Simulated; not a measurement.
# V2Pb2B2, a composed functional: a self-consistent calculation at fixed positions

Program: an electronic-structure code (development build), plane waves with its own PAW datasets. The cell is a known structure type with other elements put in, then strained and with its atoms displaced. It was generated, and needn't be a real material.

## Input

Lengths are in Å, energies in eV and positions fractional. Keys for the starting density, mixing and convergence are left out.

```yaml
crystal:
  lattice:
    - [3.515145, -0.005964, 0.084588]
    - [1.770556, -7.637858, 0.117948]
    - [-0.081691, 0.033561, -3.503468]
  atoms:
    - { symbol: V, position: [0.034463, 0.854288, 0.834592] }
    - { symbol: V, position: [0.9026, 0.178949, 0.278117] }
    - { symbol: Pb, position: [0.288049, 0.378631, 0.772308] }
    - { symbol: Pb, position: [0.730291, 0.594637, 0.285675] }
    - { symbol: B, position: [0.429292, 0.0941, 0.75674] }
    - { symbol: B, position: [0.618574, 0.924736, 0.275842] }
kpoints:
  mp_grid: { grid: [5, 3, 5], shift: [0.0, 0.5, 0.5] }
magnetization:
  spin_polarized: false
scf:
  occupations: { method: fermi_dirac, width: 0.0387 }
  lower_state_search: "off"
hamiltonian:
  pseudopotentials: { kind: paw }
  xc: { exchange: { b88: 0.5, pbe: 0.5 }, correlation: pbe }
basis:
  ecutwfc: 420
```

## Result

- Free energy: -29995.5089 eV per cell, -4999.2515 eV per atom (its zero depends on the PAW datasets)
- Energy extrapolated to zero smearing: -29995.5006 eV per cell
- Valence electrons: 60
- k-points at the start of the run: 38
- Spin: not polarised

Electrons near each atom are the smooth valence density's integral over a sphere (radii in Å: V 1.40, Pb 1.40, B 1.15). The spheres may overlap, only waves up to 11 Å⁻¹ are summed, and the values aren't ionic charges.

| Atom | Electrons |
|---|---|
| V 1 | 12.03 |
| V 2 | 12.06 |
| Pb 3 | 12.45 |
| Pb 4 | 12.23 |
| B 5 | 2.69 |
| B 6 | 2.62 |

Long-wave Fourier components of the smooth valence density, as its integral over the cell times exp(-iG·r), in electrons:

| h k l | d, Å | Re | Im |
|---|---|---|---|
| 0 1 0 | 7.634 | -2.29 | -3.21 |
| 0 2 0 | 3.817 | -2.81 | 2.29 |
| 0 0 1 | 3.500 | 2.16 | -1.01 |
| 1 1 0 | 3.425 | 3.63 | 1.90 |
| 1 0 0 | 3.421 | 10.7 | 3.91 |
| 0 1 -1 | 3.205 | 4.84 | 1.48 |
| 0 1 1 | 3.158 | 0.21 | 4.45 |
| 1 2 0 | 2.894 | 10.2 | 2.07 |
| 1 -1 0 | 2.887 | 12.0 | -0.70 |
| 0 2 -1 | 2.605 | 21.4 | 5.96 |
| 0 2 1 | 2.555 | -22.3 | 7.36 |
| 0 3 0 | 2.545 | -8.63 | 5.88 |
| 1 1 -1 | 2.512 | 19.7 | 6.75 |
| 1 0 -1 | 2.499 | -15.5 | -3.06 |

This state isn't known to be the ground state.
